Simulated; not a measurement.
# W3Mn6, a composed functional: a self-consistent calculation at fixed positions

Program: an electronic-structure code (development build), plane waves with its own PAW datasets. The cell is a known structure type with other elements put in, at an estimated volume. It was generated, and needn't be a real material.

## Input

Lengths are in Å, energies in eV and positions fractional. Keys for the starting density, mixing and convergence are left out.

```yaml
crystal:
  lattice:
    - [4.66796772, 0.0, 0.0]
    - [-2.33398386, 4.04258322, 0.0]
    - [0.0, 0.0, 6.50229705]
  atoms:
    - { symbol: W, position: [0.5, 0.5, 0.1667] }
    - { symbol: W, position: [0.0, 0.5, 0.83337] }
    - { symbol: W, position: [0.5, 0.0, 0.50003] }
    - { symbol: Mn, position: [0.8382, 0.1618, 0.1667] }
    - { symbol: Mn, position: [0.6764, 0.8382, 0.83337] }
    - { symbol: Mn, position: [0.8382, 0.6764, 0.50003] }
    - { symbol: Mn, position: [0.1618, 0.8382, 0.1667] }
    - { symbol: Mn, position: [0.3236, 0.1618, 0.83337] }
    - { symbol: Mn, position: [0.1618, 0.3236, 0.50003] }
kpoints:
  mp_grid: { grid: [5, 5, 3], shift: [0.0, 0.0, 0.5] }
magnetization:
  spin_polarized: false
scf:
  occupations: { method: fermi_dirac, width: 0.1305 }
  lower_state_search: "off"
hamiltonian:
  pseudopotentials: { kind: paw }
  xc: { exchange: { slater: 0.43, rpw86: 0.57 }, correlation: pbe }
basis:
  ecutwfc: 420
```

## Result

- Free energy: -54096.6948 eV per cell, -6010.7439 eV per atom (its zero depends on the PAW datasets)
- Energy extrapolated to zero smearing: -54096.2313 eV per cell
- Valence electrons: 132
- k-points at the start of the run: 10
- Spin: not polarised

Electrons near each atom are the smooth valence density's integral over a sphere (radii in Å: W 1.40, Mn 1.40). The spheres may overlap, only waves up to 11 Å⁻¹ are summed, and the values aren't ionic charges.

| Atom | Electrons |
|---|---|
| W 1 | 12.54 |
| W 2 | 12.54 |
| W 3 | 12.54 |
| Mn 4 | 14.92 |
| Mn 5 | 14.92 |
| Mn 6 | 14.92 |
| Mn 7 | 14.92 |
| Mn 8 | 14.92 |
| Mn 9 | 14.92 |

Long-wave Fourier components of the smooth valence density, as its integral over the cell times exp(-iG·r), in electrons:

| h k l | d, Å | Re | Im |
|---|---|---|---|
| 0 1 0 | 4.043 | 5.09 | 0.00 |
| 1 0 0 | 4.043 | 5.09 | 0.00 |
| 1 -1 0 | 4.043 | 5.09 | 0.00 |
| 0 1 1 | 3.433 | 5.08 | 0.00 |
| 0 1 -1 | 3.433 | 5.08 | 0.00 |
| 1 0 1 | 3.433 | -2.54 | -4.40 |
| 1 0 -1 | 3.433 | -2.54 | 4.40 |
| 1 -1 1 | 3.433 | -2.54 | 4.40 |
| 1 -1 -1 | 3.433 | -2.54 | -4.40 |
| 0 1 2 | 2.534 | -6.29 | 0.00 |
| 0 1 -2 | 2.534 | -6.29 | 0.00 |
| 1 0 2 | 2.534 | 3.14 | -5.44 |
| 1 0 -2 | 2.534 | 3.14 | 5.44 |
| 1 -1 2 | 2.534 | 3.15 | 5.44 |

This state isn't known to be the ground state.
